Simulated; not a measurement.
# TmGa4, PBE: a self-consistent calculation at fixed positions

Program: an electronic-structure code (development build), plane waves with its own PAW datasets. The cell is a known structure type with other elements put in, at an estimated volume. It was generated, and needn't be a real material.

## Input

Lengths are in Å, energies in eV and positions fractional. Keys for the starting density, mixing and convergence are left out.

```yaml
crystal:
  lattice:
    - [0.0, 4.290738, 0.0]
    - [4.290738, 0.0, 0.0]
    - [2.145369, 2.145369, -5.176015]
  atoms:
    - { symbol: Tm, position: [0.0, 0.0, 0.0] }
    - { symbol: Ga, position: [0.75, 0.25, 0.5] }
    - { symbol: Ga, position: [0.25, 0.75, 0.5] }
    - { symbol: Ga, position: [0.38299, 0.38299, 0.23402] }
    - { symbol: Ga, position: [0.61701, 0.61701, 0.76598] }
kpoints:
  mp_grid: { grid: [5, 5, 4], shift: [0.0, 0.0, 0.0] }
magnetization:
  spin_polarized: false
scf:
  occupations: { method: fermi_dirac }
  lower_state_search: "off"
hamiltonian:
  pseudopotentials: { kind: paw }
  xc: pbe
basis:
  ecutwfc: 420
```

## Result

- Free energy: -28045.3706 eV per cell, -5609.0741 eV per atom (its zero depends on the PAW datasets)
- Energy extrapolated to zero smearing: -28045.1920 eV per cell
- Valence electrons: 75
- k-points at the start of the run: 33
- Spin: not polarised

Electrons near each atom are the smooth valence density's integral over a sphere (radii in Å: Tm 1.40, Ga 1.40). The spheres may overlap, only waves up to 11 Å⁻¹ are summed, and the values aren't ionic charges.

| Atom | Electrons |
|---|---|
| Tm 1 | 20.83 |
| Ga 2 | 12.20 |
| Ga 3 | 12.20 |
| Ga 4 | 12.32 |
| Ga 5 | 12.32 |

Long-wave Fourier components of the smooth valence density, as its integral over the cell times exp(-iG·r), in electrons:

| h k l | d, Å | Re | Im |
|---|---|---|---|
| 0 0 1 | 5.176 | -0.56 | 0.00 |
| 0 1 0 | 3.964 | 2.64 | 0.00 |
| 0 1 1 | 3.964 | 2.63 | 0.00 |
| 1 0 0 | 3.964 | 2.64 | 0.00 |
| 1 0 1 | 3.964 | 2.63 | 0.00 |
| 1 1 1 | 3.034 | 15.8 | 0.00 |
| 1 -1 0 | 3.034 | 15.8 | 0.00 |
| 0 1 2 | 2.689 | 24.9 | 0.00 |
| 0 1 -1 | 2.689 | 24.9 | 0.00 |
| 1 0 2 | 2.689 | 24.9 | 0.00 |
| 1 0 -1 | 2.689 | 24.9 | 0.00 |
| 1 1 0 | 2.618 | 32.9 | 0.00 |
| 1 1 2 | 2.618 | 32.9 | 0.00 |
| 1 -1 1 | 2.618 | 32.9 | 0.00 |

This state isn't known to be the ground state.
